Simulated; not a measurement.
# Ni2Yb2In4, PBE: a self-consistent calculation at fixed positions

Program: an electronic-structure code (development build), plane waves with its own PAW datasets. The cell is a known structure type with other elements put in, then strained and with its atoms displaced. It was generated, and needn't be a real material.

## Input

Lengths are in Å, energies in eV and positions fractional. Keys for the starting density, mixing and convergence are left out.

```yaml
crystal:
  lattice:
    - [4.168771, -0.111069, 0.008828]
    - [2.218486, -5.230077, 0.134853]
    - [-0.014935, 0.182765, -7.011425]
  atoms:
    - { symbol: Ni, position: [0.741123, 0.498181, 0.770933] }
    - { symbol: Ni, position: [0.239993, 0.580186, 0.254131] }
    - { symbol: Yb, position: [0.060909, 0.862384, 0.734516] }
    - { symbol: Yb, position: [0.960349, 0.055768, 0.262307] }
    - { symbol: In, position: [0.268934, 0.310127, 0.938626] }
    - { symbol: In, position: [0.685378, 0.662167, 0.462841] }
    - { symbol: In, position: [0.578362, 0.682815, 0.080879] }
    - { symbol: In, position: [0.320052, 0.272397, 0.55338] }
kpoints:
  mp_grid: { grid: [5, 4, 3], shift: [0.0, 0.5, 0.5] }
magnetization:
  spin_polarized: false
scf:
  occupations: { method: fermi_dirac }
  lower_state_search: "off"
hamiltonian:
  pseudopotentials: { kind: paw }
  xc: pbe
basis:
  ecutwfc: 420
```

## Result

- Free energy: -61660.3320 eV per cell, -7707.5415 eV per atom (its zero depends on the PAW datasets)
- Energy extrapolated to zero smearing: -61660.1891 eV per cell
- Valence electrons: 136
- k-points at the start of the run: 30
- Spin: not polarised

Electrons near each atom are the smooth valence density's integral over a sphere (radii in Å: Ni 1.38, Yb 1.40, In 1.40). The spheres may overlap, only waves up to 11 Å⁻¹ are summed, and the values aren't ionic charges.

| Atom | Electrons |
|---|---|
| Ni 1 | 18.09 |
| Ni 2 | 18.20 |
| Yb 3 | 22.14 |
| Yb 4 | 22.23 |
| In 5 | 11.75 |
| In 6 | 11.91 |
| In 7 | 12.05 |
| In 8 | 11.73 |

Long-wave Fourier components of the smooth valence density, as its integral over the cell times exp(-iG·r), in electrons:

| h k l | d, Å | Re | Im |
|---|---|---|---|
| 0 0 1 | 7.005 | -3.41 | -0.32 |
| 0 1 0 | 5.164 | -13.0 | 14.7 |
| 0 1 -1 | 4.262 | -3.98 | 5.43 |
| 0 1 1 | 4.059 | -5.79 | -6.80 |
| 1 1 0 | 3.934 | 21.0 | -1.95 |
| 1 0 0 | 3.794 | 18.7 | -6.97 |
| 0 0 2 | 3.502 | -38.9 | 1.07 |
| 1 1 -1 | 3.462 | -7.76 | 6.77 |
| 1 1 1 | 3.399 | 9.89 | -15.1 |
| 1 0 1 | 3.360 | -12.4 | -1.67 |
| 1 0 -1 | 3.313 | 4.85 | -2.30 |
| 0 1 -2 | 2.970 | -14.6 | -10.4 |
| 0 1 2 | 2.832 | -2.03 | -18.4 |
| 1 2 0 | 2.724 | 29.0 | 25.3 |

This state isn't known to be the ground state.
